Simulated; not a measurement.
# Mn4O7S, a composed functional: a self-consistent calculation at fixed positions

Program: an electronic-structure code (development build), plane waves with its own PAW datasets. The cell is a crystal's, with a point defect. It was generated, and needn't be a real material.

## Input

Lengths are in Å, energies in eV and positions fractional. Keys for the starting density, mixing and convergence are left out.

```yaml
crystal:
  lattice:
    - [9.926819, -0.009791, -0.081496]
    - [-0.004677, 4.686105, -0.088727]
    - [-0.024897, -0.056747, 3.140698]
  atoms:
    - { symbol: Mn, position: [0.125072, 0.031281, 0.247544], spin: 4.5 }
    - { symbol: Mn, position: [0.865847, 0.009914, 0.77289], spin: 4.5 }
    - { symbol: Mn, position: [0.615128, 0.501452, 0.244204], spin: 4.5 }
    - { symbol: Mn, position: [0.371328, 0.487222, 0.727543], spin: -4.5 }
    - { symbol: O, position: [0.032656, 0.226382, 0.784206] }
    - { symbol: O, position: [0.95996, 0.754653, 0.221205] }
    - { symbol: O, position: [0.54084, 0.275101, 0.734565] }
    - { symbol: O, position: [0.466196, 0.736369, 0.232133] }
    - { symbol: O, position: [0.287642, 0.30346, 0.224704] }
    - { symbol: O, position: [0.72394, 0.712795, 0.759855] }
    - { symbol: S, position: [0.784904, 0.193003, 0.271243] }
    - { symbol: O, position: [0.205507, 0.790391, 0.738613] }
kpoints:
  mp_grid: { grid: [2, 4, 6], shift: [0.5, 0.0, 0.5] }
magnetization:
  spin_polarized: true
scf:
  occupations: { method: fermi_dirac }
hamiltonian:
  pseudopotentials: { kind: paw }
  xc:
    exchange: { pbe: { weight: 1.0, kappa: 0.572, mu: 0.1546 } }
    correlation: { lda: 1.0 }
total_charge: 1
basis:
  ecutwfc: 420
```

## Result

- Free energy: -20495.1288 eV per cell, -1707.9274 eV per atom (its zero depends on the PAW datasets)
- Energy extrapolated to zero smearing: -20495.0746 eV per cell
- Valence electrons: 107
- k-points at the start of the run: 24
- Spin: collinear
- Total spin moment of the cell: about 4.9 μB

Electrons near each atom are the smooth valence density's integral over a sphere (radii in Å: Mn 1.40, O 0.95, S 1.32). The spheres may overlap, only waves up to 11 Å⁻¹ are summed, and the values aren't ionic charges. The spin moments are the program's own, from other spheres that don't overlap.

| Atom | Electrons | Spin moment, μB |
|---|---|---|
| Mn 1 | 14.45 | 2.62 |
| Mn 2 | 15.62 | 1.68 |
| Mn 3 | 14.90 | 2.38 |
| Mn 4 | 14.55 | -2.51 |
| O 5 | 5.54 | -0.03 |
| O 6 | 5.42 | 0.03 |
| O 7 | 5.54 | 0.00 |
| O 8 | 5.51 | 0.17 |
| O 9 | 5.56 | -0.04 |
| O 10 | 5.51 | 0.05 |
| S 11 | 5.88 | -0.12 |
| O 12 | 5.45 | -0.01 |

Long-wave Fourier components of the smooth valence density, as its integral over the cell times exp(-iG·r), in electrons:

| h k l | d, Å | Re | Im |
|---|---|---|---|
| 1 0 0 | 9.926 | -0.43 | 0.03 |
| 2 0 0 | 4.963 | 0.42 | -0.20 |
| 0 1 0 | 4.684 | -0.68 | -2.51 |
| 1 -1 0 | 4.240 | 39.8 | 2.42 |
| 1 1 0 | 4.232 | 33.5 | 0.97 |
| 2 -1 0 | 3.410 | -0.37 | 1.19 |
| 2 1 0 | 3.402 | -3.54 | -1.61 |
| 3 0 0 | 3.309 | -2.28 | 1.58 |
| 0 0 1 | 3.139 | 2.79 | 1.72 |
| 1 0 -1 | 3.007 | 5.83 | 0.34 |
| 1 0 1 | 2.979 | 0.28 | 2.91 |
| 3 -1 0 | 2.705 | -29.1 | -1.55 |
| 3 1 0 | 2.699 | -27.5 | -5.09 |
| 2 0 -1 | 2.672 | 25.4 | 4.68 |

This state isn't known to be the ground state.
